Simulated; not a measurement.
# Ni2TiGa, HSE06: a self-consistent calculation at fixed positions

Program: an electronic-structure code (development build), plane waves with its own PAW datasets. The cell is strained, with displaced atoms. It was generated, and needn't be a real material.

## Input

Lengths are in Å, energies in eV and positions fractional. Keys for the starting density, mixing and convergence are left out.

```yaml
crystal:
  lattice:
    - [-0.009086, 3.004442, 3.001527]
    - [2.996879, -0.011632, 3.004072]
    - [2.989838, 2.999947, -0.004591]
  atoms:
    - { symbol: Ni, position: [0.260677, 0.276034, 0.237759] }
    - { symbol: Ni, position: [0.768345, 0.748421, 0.736659] }
    - { symbol: Ti, position: [0.518605, 0.444373, 0.577592] }
    - { symbol: Ga, position: [0.039078, 0.986317, 0.960705] }
kpoints:
  mp_grid: { grid: [3, 3, 3], shift: [0, 0, 0] }
magnetization:
  spin_polarized: false
scf:
  occupations: { method: fermi_dirac }
hamiltonian:
  pseudopotentials: { kind: paw }
  xc: hse06
basis:
  ecutwfc: 420
```

## Result

The hybrid ran on the mesh above. Its free energy and density were then corrected to a 5×5×5 mesh, by adding the change that a PBE run showed between the two meshes.

- Free energy: -17959.3571 eV per cell, -4489.8393 eV per atom (its zero depends on the PAW datasets)
- Valence electrons: 61
- k-points at the start of the run: 14
- Spin: not polarised

Electrons near each atom are the smooth valence density's integral over a sphere (radii in Å: Ni 1.38, Ti 1.40, Ga 1.40). The spheres may overlap, only waves up to 11 Å⁻¹ are summed, and the values aren't ionic charges.

| Atom | Electrons |
|---|---|
| Ni 1 | 17.91 |
| Ni 2 | 17.90 |
| Ti 3 | 10.96 |
| Ga 4 | 12.35 |

Long-wave Fourier components of the smooth valence density, as the integral over the cell of the density times exp(-iG·r), in electrons:

| h k l | d, Å | Re | Im |
|---|---|---|---|
| 0 1 0 | 3.477 | -0.31 | -1.74 |
| 1 0 0 | 3.473 | 2.23 | -1.51 |
| 0 0 1 | 3.466 | 2.33 | 6.20 |
| 1 1 1 | 3.459 | 3.93 | 2.72 |
| 1 0 1 | 3.008 | -12.4 | -3.86 |
| 1 1 0 | 3.005 | -11.0 | 4.84 |
| 0 1 1 | 2.998 | -11.6 | 1.89 |
| 1 -1 0 | 2.129 | 33.4 | -4.96 |
| 0 1 -1 | 2.128 | 32.3 | -0.83 |
| 2 1 1 | 2.123 | 33.6 | -6.90 |
| 1 0 -1 | 2.123 | 32.8 | -5.35 |
| 1 2 1 | 2.122 | 33.7 | -1.85 |
| 1 1 2 | 2.118 | 32.5 | -1.20 |
| 1 -1 1 | 1.817 | 6.02 | 3.02 |

This state isn't known to be the ground state. Spin polarisation was switched off, and a magnetic state may lie much lower.
